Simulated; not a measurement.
# Mn2TmGe2, PBE: a self-consistent calculation at fixed positions

Program: an electronic-structure code (development build), plane waves with its own PAW datasets. The cell is a known structure type with other elements put in, at an estimated volume. It was generated, and needn't be a real material.

## Input

Lengths are in Å, energies in eV and positions fractional. Keys for the starting density, mixing and convergence are left out.

```yaml
crystal:
  lattice:
    - [0.0, 4.11831263, 0.0]
    - [4.11831263, 0.0, 0.0]
    - [2.05915632, 2.05915632, -5.14414641]
  atoms:
    - { symbol: Mn, position: [0.75, 0.25, 0.5] }
    - { symbol: Mn, position: [0.25, 0.75, 0.5] }
    - { symbol: Tm, position: [0.0, 0.0, 0.0] }
    - { symbol: Ge, position: [0.375, 0.375, 0.25] }
    - { symbol: Ge, position: [0.625, 0.625, 0.75] }
kpoints:
  mp_grid: { grid: [5, 5, 4], shift: [0.0, 0.0, 0.0] }
magnetization:
  spin_polarized: true
scf:
  occupations: { method: fermi_dirac, width: 0.1185 }
hamiltonian:
  pseudopotentials: { kind: paw }
  xc: pbe
basis:
  ecutwfc: 420
```

## Result

- Free energy: -29301.3460 eV per cell, -5860.2692 eV per atom (its zero depends on the PAW datasets)
- Energy extrapolated to zero smearing: -29301.1388 eV per cell
- Valence electrons: 81
- k-points at the start of the run: 51 (the crystal's symmetry wasn't imposed)
- Spin: collinear
- Total spin moment of the cell: about 1.3 μB

Electrons near each atom are the smooth valence density's integral over a sphere (radii in Å: Mn 1.40, Tm 1.40, Ge 1.40). The spheres may overlap, only waves up to 11 Å⁻¹ are summed, and the values aren't ionic charges. The spin moments are the program's own, from other spheres that don't overlap.

| Atom | Electrons | Spin moment, μB |
|---|---|---|
| Mn 1 | 14.60 | -2.67 |
| Mn 2 | 14.60 | 2.65 |
| Tm 3 | 20.85 | 1.36 |
| Ge 4 | 13.36 | 0.00 |
| Ge 5 | 13.36 | 0.00 |

Long-wave Fourier components of the smooth valence density, as its integral over the cell times exp(-iG·r), in electrons:

| h k l | d, Å | Re | Im |
|---|---|---|---|
| 0 0 1 | 5.144 | -6.49 | 0.00 |
| 0 1 1 | 3.823 | 2.28 | 0.00 |
| 1 0 1 | 3.823 | 2.28 | 0.00 |
| 0 1 0 | 3.823 | 2.28 | 0.00 |
| 1 0 0 | 3.823 | 2.28 | 0.00 |
| 1 1 1 | 2.912 | 14.1 | 0.00 |
| 1 -1 0 | 2.912 | 14.1 | 0.00 |
| 0 1 2 | 2.635 | 27.2 | 0.00 |
| 1 0 2 | 2.635 | 27.2 | 0.00 |
| 0 1 -1 | 2.635 | 27.2 | 0.00 |
| 1 0 -1 | 2.635 | 27.2 | 0.00 |
| 0 0 2 | 2.572 | 15.2 | 0.00 |
| 1 1 2 | 2.534 | 32.6 | 0.00 |
| 1 -1 1 | 2.534 | 32.6 | 0.00 |

This state isn't known to be the ground state. An open f shell has many self-consistent states, and a run often ends in a higher one.
